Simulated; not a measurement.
# Mo2W2, a composed functional: a self-consistent calculation at fixed positions

Program: an electronic-structure code (development build), plane waves with its own PAW datasets. The cell is a stack of two films. It was generated, and needn't be a real material.

## Input

Lengths are in Å, energies in eV and positions fractional. Keys for the starting density, mixing and convergence are left out.

```yaml
crystal:
  lattice:
    - [2.687343, 0.025038, -0.004078]
    - [-0.872175, 2.603267, 0.050311]
    - [-0.014567, 0.18545, 10.127292]
  atoms:
    - { symbol: Mo, position: [0.214288, 0.485797, 0.14764] }
    - { symbol: Mo, position: [0.858648, 0.899032, 0.335345] }
    - { symbol: W, position: [0.380133, 0.240326, 0.641682] }
    - { symbol: W, position: [0.005165, 0.785195, 0.864653] }
kpoints:
  mp_grid: { grid: [7, 7, 2], shift: [0.0, 0.0, 0.5] }
magnetization:
  spin_polarized: false
scf:
  occupations: { method: fermi_dirac }
  lower_state_search: "off"
hamiltonian:
  pseudopotentials: { kind: paw }
  xc:
    exchange: { pbe: { weight: 1.0, kappa: 1.011, mu: 0.1027 } }
    correlation: pbe
basis:
  ecutwfc: 420
```

## Result

- Free energy: -30169.6148 eV per cell, -7542.4037 eV per atom (its zero depends on the PAW datasets)
- Energy extrapolated to zero smearing: -30169.5458 eV per cell
- Valence electrons: 56
- k-points at the start of the run: 49
- Spin: not polarised

Electrons near each atom are the smooth valence density's integral over a sphere (radii in Å: Mo 1.40, W 1.40). The spheres may overlap, only waves up to 11 Å⁻¹ are summed, and the values aren't ionic charges.

| Atom | Electrons |
|---|---|
| Mo 1 | 13.00 |
| Mo 2 | 12.96 |
| W 3 | 12.47 |
| W 4 | 12.51 |

Long-wave Fourier components of the smooth valence density, as its integral over the cell times exp(-iG·r), in electrons:

| h k l | d, Å | Re | Im |
|---|---|---|---|
| 0 0 1 | 10.122 | 1.58 | -1.83 |
| 0 0 2 | 5.061 | -12.2 | -0.77 |
| 0 0 3 | 3.374 | 1.04 | 5.07 |
| 0 1 0 | 2.610 | 0.49 | 3.16 |
| 1 0 0 | 2.556 | 7.07 | -5.52 |
| 0 1 1 | 2.550 | -2.71 | 7.13 |
| 0 0 4 | 2.530 | -19.5 | -0.98 |
| 0 1 -1 | 2.505 | -8.53 | 3.13 |
| 1 0 1 | 2.483 | 7.60 | -7.08 |
| 1 0 -1 | 2.473 | 2.63 | -0.29 |
| 0 1 2 | 2.356 | -14.4 | 9.19 |
| 1 0 2 | 2.290 | -13.9 | 10.5 |
| 0 1 -2 | 2.285 | 12.0 | -10.7 |
| 1 0 -2 | 2.273 | 9.80 | -9.82 |

This state isn't known to be the ground state.
